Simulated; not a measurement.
# Er2Co2AlC, a composed functional: a self-consistent calculation at fixed positions

Program: an electronic-structure code (development build), plane waves with its own PAW datasets. The cell is a known structure type with other elements put in, at an estimated volume. It was generated, and needn't be a real material.

## Input

Lengths are in Å, energies in eV and positions fractional. Keys for the starting density, mixing and convergence are left out.

```yaml
crystal:
  lattice:
    - [-1.997192, 2.919392, 4.339398]
    - [3.994384, 0.0, 0.0]
    - [1.997192, 2.919392, -4.339398]
  atoms:
    - { symbol: Er, position: [0.18923, 0.68923, 0.81077] }
    - { symbol: Er, position: [0.81077, 0.31077, 0.18923] }
    - { symbol: Co, position: [0.29332, 0.0, 0.29332] }
    - { symbol: Co, position: [0.70668, 0.0, 0.70668] }
    - { symbol: Al, position: [0.5, 0.5, 0.5] }
    - { symbol: C, position: [0.0, 0.0, 0.0] }
kpoints:
  mp_grid: { grid: [2, 3, 2], shift: [0, 0, 0] }
magnetization:
  spin_polarized: false
scf:
  occupations: { method: fermi_dirac }
hamiltonian:
  pseudopotentials: { kind: paw }
  xc: { exchange: pbe, correlation: pbe, exx: { coeff: 0.061 } }
basis:
  ecutwfc: 420
```

## Result

The hybrid ran on the mesh above. Its free energy and density were then corrected to a 4×5×4 mesh, by adding the change that a PBE run showed between the two meshes.

- Free energy: -35209.8141 eV per cell, -5868.3023 eV per atom (its zero depends on the PAW datasets)
- Valence electrons: 85
- Spin: not polarised

Electrons near each atom are the smooth valence density's integral over a sphere (radii in Å: Er 1.40, Co 1.39, Al 1.40, C 1.06). The spheres may overlap, only waves up to 11 Å⁻¹ are summed, and the values aren't ionic charges.

| Atom | Electrons |
|---|---|
| Er 1 | 20.03 |
| Er 2 | 20.03 |
| Co 3 | 17.47 |
| Co 4 | 17.47 |
| Al 5 | 2.49 |
| C 6 | 4.15 |

Long-wave Fourier components of the smooth valence density, as its integral over the cell times exp(-iG·r), in electrons:

| h k l | d, Å | Re | Im |
|---|---|---|---|
| 0 0 1 | 4.845 | 7.14 | 0.00 |
| 1 0 0 | 4.845 | 7.14 | 0.00 |
| 1 0 -1 | 4.339 | 8.60 | 0.00 |
| 0 1 0 | 3.628 | 17.3 | 0.00 |
| 1 -1 -1 | 3.628 | 17.3 | 0.00 |
| 0 1 1 | 3.297 | -34.7 | 0.00 |
| 1 -1 0 | 3.297 | -34.7 | 0.00 |
| 1 0 1 | 2.919 | 10.0 | 0.00 |
| 0 1 -1 | 2.625 | 15.2 | 0.01 |
| 1 1 0 | 2.625 | 15.2 | -0.01 |
| 1 -1 -2 | 2.625 | 15.2 | -0.01 |
| 2 -1 -1 | 2.625 | 15.2 | 0.01 |
| 1 0 -2 | 2.592 | -28.4 | 0.00 |
| 2 0 -1 | 2.592 | -28.4 | 0.00 |

A later search on this cell and these settings reached a state 150 meV per atom lower, so the state above isn't the ground state.
